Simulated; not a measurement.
# Cd2H4O4, PBE: a self-consistent calculation at fixed positions

Program: an electronic-structure code (development build), plane waves with its own PAW datasets. The cell comes from a database entry, at a slightly scaled volume.

## Input

Lengths are in Å, energies in eV and positions fractional. Keys for the starting density, mixing and convergence are left out.

```yaml
crystal:
  lattice:
    - [-0.091256, 0.0, 3.438834]
    - [5.723979, 0.0, 0.0]
    - [2.816362, 5.165629, 1.719417]
  atoms:
    - { symbol: Cd, position: [0.84746, 0.84746, 0.30508] }
    - { symbol: Cd, position: [0.15254, 0.15254, 0.69492] }
    - { symbol: H, position: [0.162532, 0.675914, 0.67609] }
    - { symbol: H, position: [0.838622, 0.352004, 0.32391] }
    - { symbol: H, position: [0.832, 0.5, 0.0] }
    - { symbol: O, position: [0.489, 0.115, 0.0] }
    - { symbol: O, position: [0.2154, 0.5994, 0.5592] }
    - { symbol: O, position: [0.7746, 0.1586, 0.4408] }
    - { symbol: H, position: [0.25, 0.666, 0.0] }
    - { symbol: O, position: [0.942, 0.687, 1.0] }
kpoints:
  mp_grid: { grid: [6, 4, 4], shift: [0.0, 0.0, 0.0] }
magnetization:
  spin_polarized: false
scf:
  occupations: { method: fermi_dirac }
  lower_state_search: "off"
hamiltonian:
  pseudopotentials: { kind: paw }
  xc: pbe
basis:
  ecutwfc: 420
```

## Result

- Free energy: -18840.0251 eV per cell, -1884.0025 eV per atom (its zero depends on the PAW datasets)
- Energy extrapolated to zero smearing: -18840.0205 eV per cell
- Valence electrons: 68
- k-points at the start of the run: 52
- Spin: not polarised

Electrons near each atom are the smooth valence density's integral over a sphere (radii in Å: Cd 1.40, H 0.66, O 0.95). The spheres may overlap, only waves up to 11 Å⁻¹ are summed, and the values aren't ionic charges.

| Atom | Electrons |
|---|---|
| Cd 1 | 18.69 |
| Cd 2 | 18.69 |
| H 3 | 1.04 |
| H 4 | 1.04 |
| H 5 | 0.71 |
| O 6 | 5.48 |
| O 7 | 5.81 |
| O 8 | 5.81 |
| H 9 | 0.82 |
| O 10 | 5.80 |

Long-wave Fourier components of the smooth valence density, as its integral over the cell times exp(-iG·r), in electrons:

| h k l | d, Å | Re | Im |
|---|---|---|---|
| 0 0 1 | 5.166 | -10.1 | 0.00 |
| 0 1 1 | 5.005 | 18.3 | 0.48 |
| 0 1 0 | 5.005 | 18.3 | 0.48 |
| 1 0 0 | 3.263 | 18.5 | 1.32 |
| 1 0 1 | 3.263 | 18.5 | 1.32 |
| 1 -1 0 | 2.983 | 15.1 | -2.00 |
| 0 1 2 | 2.951 | -20.3 | 4.74 |
| 0 1 -1 | 2.951 | -20.3 | 4.74 |
| 1 1 1 | 2.914 | 12.7 | -0.41 |
| 0 2 1 | 2.861 | 25.3 | 0.98 |
| 1 -1 -1 | 2.583 | -5.71 | -11.9 |
| 1 -1 1 | 2.583 | -5.71 | -11.9 |
| 0 0 2 | 2.583 | -4.42 | 0.00 |
| 1 1 2 | 2.538 | -8.21 | 10.4 |

This state isn't known to be the ground state.
